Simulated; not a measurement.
# S4Nb2Na2, r2SCAN: a self-consistent calculation at fixed positions

Program: an electronic-structure code (development build), plane waves with its own PAW datasets. The cell matches entry 1538424 of the Crystallography Open Database, at 1.032 times its volume per atom.

## Input

Lengths are in Å, energies in eV and positions fractional. Keys for the starting density, mixing and convergence are left out.

```yaml
crystal:
  lattice:
    - [1.700467, 2.945295, 0.0]
    - [-1.700467, 2.945295, 0.0]
    - [0.0, 0.0, 14.6707]
  atoms:
    - { symbol: S, position: [0.3333, 0.3334, 0.142] }
    - { symbol: S, position: [0.6666, 0.6667, 0.642] }
    - { symbol: S, position: [0.3333, 0.3334, 0.358] }
    - { symbol: S, position: [0.6667, 0.6667, 0.858] }
    - { symbol: Nb, position: [0.0, 0.0, 0.25] }
    - { symbol: Nb, position: [0.0, 0.0, 0.75] }
    - { symbol: Na, position: [0.0, 0.0, 0.0] }
    - { symbol: Na, position: [0.0, 0.0, 0.5] }
kpoints:
  mp_grid: { grid: [6, 6, 2], shift: [0.0, 0.0, 0.5] }
magnetization:
  spin_polarized: false
scf:
  occupations: { method: cold, width: 0.2575 }
  lower_state_search: "off"
hamiltonian:
  pseudopotentials: { kind: paw }
  xc: r2scan
basis:
  ecutwfc: 500
```

## Result

- Free energy: -15739.1284 eV per cell, -1967.3910 eV per atom (its zero depends on the PAW datasets)
- Energy extrapolated to zero smearing: -15739.1284 eV per cell
- Valence electrons: 68
- k-points at the start of the run: 21
- Spin: not polarised

Electrons near each atom are the smooth valence density's integral over a sphere (radii in Å: S 1.32, Nb 1.40, Na 1.40). The spheres may overlap, only waves up to 11 Å⁻¹ are summed, and the values aren't ionic charges.

| Atom | Electrons |
|---|---|
| S 1 | 5.52 |
| S 2 | 5.52 |
| S 3 | 5.52 |
| S 4 | 5.52 |
| Nb 5 | 11.35 |
| Nb 6 | 11.35 |
| Na 7 | 8.31 |
| Na 8 | 8.31 |

Long-wave Fourier components of the smooth valence density, as its integral over the cell times exp(-iG·r), in electrons:

| h k l | d, Å | Re | Im |
|---|---|---|---|
| 0 0 2 | 7.335 | -10.7 | 0.00 |
| 0 0 4 | 3.668 | 17.7 | 0.00 |
| 0 1 0 | 2.945 | 21.3 | 0.00 |
| 1 0 0 | 2.945 | 21.3 | 0.00 |
| 1 1 0 | 2.945 | 21.3 | 0.00 |
| 0 1 1 | 2.888 | -6.63 | 0.00 |
| 0 1 -1 | 2.888 | 6.63 | 0.00 |
| 1 0 1 | 2.888 | -6.63 | 0.00 |
| 1 0 -1 | 2.888 | 6.63 | 0.00 |
| 1 1 1 | 2.888 | 6.63 | 0.00 |
| 1 1 -1 | 2.888 | -6.63 | 0.00 |
| 0 1 2 | 2.733 | 1.71 | 0.00 |
| 0 1 -2 | 2.733 | 1.71 | 0.00 |
| 1 0 2 | 2.733 | 1.71 | 0.00 |

This state isn't known to be the ground state.
